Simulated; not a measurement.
# F4S4Hg6, PBE: a self-consistent calculation at fixed positions

Program: an electronic-structure code (development build), plane waves with its own PAW datasets. The cell is disordered. It was generated, and needn't be a real material.

## Input

Lengths are in Å, energies in eV and positions fractional. Keys for the starting density, mixing and convergence are left out.

```yaml
crystal:
  lattice:
    - [5.730278, -0.297125, -0.215866]
    - [0.549413, 7.728195, -0.390007]
    - [0.149421, 0.432383, 6.85437]
  atoms:
    - { symbol: F, position: [0.596763, 0.296359, 0.799656] }
    - { symbol: F, position: [0.023135, 0.071208, 0.547153] }
    - { symbol: F, position: [0.144959, 0.00754, 0.092472] }
    - { symbol: F, position: [0.713194, 0.422045, 0.261227] }
    - { symbol: S, position: [0.633952, 0.190274, 0.4856] }
    - { symbol: S, position: [0.70993, 0.873639, 0.329502] }
    - { symbol: S, position: [0.45825, 0.212846, 0.112668] }
    - { symbol: S, position: [0.230427, 0.882076, 0.778588] }
    - { symbol: Hg, position: [0.497592, 0.584137, 0.958994] }
    - { symbol: Hg, position: [0.050145, 0.27542, 0.850006] }
    - { symbol: Hg, position: [0.381776, 0.601754, 0.450108] }
    - { symbol: Hg, position: [0.003852, 0.637518, 0.108558] }
    - { symbol: Hg, position: [0.726985, 0.949365, 0.890265] }
    - { symbol: Hg, position: [0.885678, 0.625642, 0.639756] }
kpoints:
  mp_grid: { grid: [3, 3, 3], shift: [0.5, 0.0, 0.0] }
magnetization:
  spin_polarized: false
scf:
  occupations: { method: fermi_dirac }
  lower_state_search: "off"
hamiltonian:
  pseudopotentials: { kind: paw }
  xc: pbe
basis:
  ecutwfc: 420
```

## Result

- Free energy: -89711.0240 eV per cell, -6407.9303 eV per atom (its zero depends on the PAW datasets)
- Energy extrapolated to zero smearing: -89710.8795 eV per cell
- Valence electrons: 172
- k-points at the start of the run: 14
- Spin: not polarised

Electrons near each atom are the smooth valence density's integral over a sphere (radii in Å: F 0.96, S 1.32, Hg 1.40). The spheres may overlap, only waves up to 11 Å⁻¹ are summed, and the values aren't ionic charges.

| Atom | Electrons |
|---|---|
| F 1 | 6.59 |
| F 2 | 6.53 |
| F 3 | 6.54 |
| F 4 | 6.58 |
| S 5 | 4.73 |
| S 6 | 4.91 |
| S 7 | 4.78 |
| S 8 | 4.86 |
| Hg 9 | 18.41 |
| Hg 10 | 18.35 |
| Hg 11 | 18.40 |
| Hg 12 | 18.42 |
| Hg 13 | 18.37 |
| Hg 14 | 18.43 |

Long-wave Fourier components of the smooth valence density, as its integral over the cell times exp(-iG·r), in electrons:

| h k l | d, Å | Re | Im |
|---|---|---|---|
| 0 1 0 | 7.755 | -25.3 | 19.4 |
| 0 0 1 | 6.868 | 25.2 | 22.2 |
| 1 0 0 | 5.740 | 9.72 | 16.8 |
| 0 1 1 | 5.179 | 16.4 | 3.73 |
| 0 1 -1 | 5.105 | -3.55 | -11.9 |
| 1 1 0 | 4.661 | 6.70 | 4.47 |
| 1 -1 0 | 4.567 | 12.9 | 7.37 |
| 1 0 -1 | 4.447 | 13.9 | -6.44 |
| 1 0 1 | 4.363 | -6.74 | 12.9 |
| 0 2 0 | 3.877 | 9.62 | -36.8 |
| 1 1 -1 | 3.869 | -17.2 | 11.0 |
| 1 -1 -1 | 3.846 | 19.4 | -3.18 |
| 1 1 1 | 3.844 | -2.91 | -9.22 |
| 1 -1 1 | 3.762 | -9.21 | 11.0 |

This state isn't known to be the ground state.
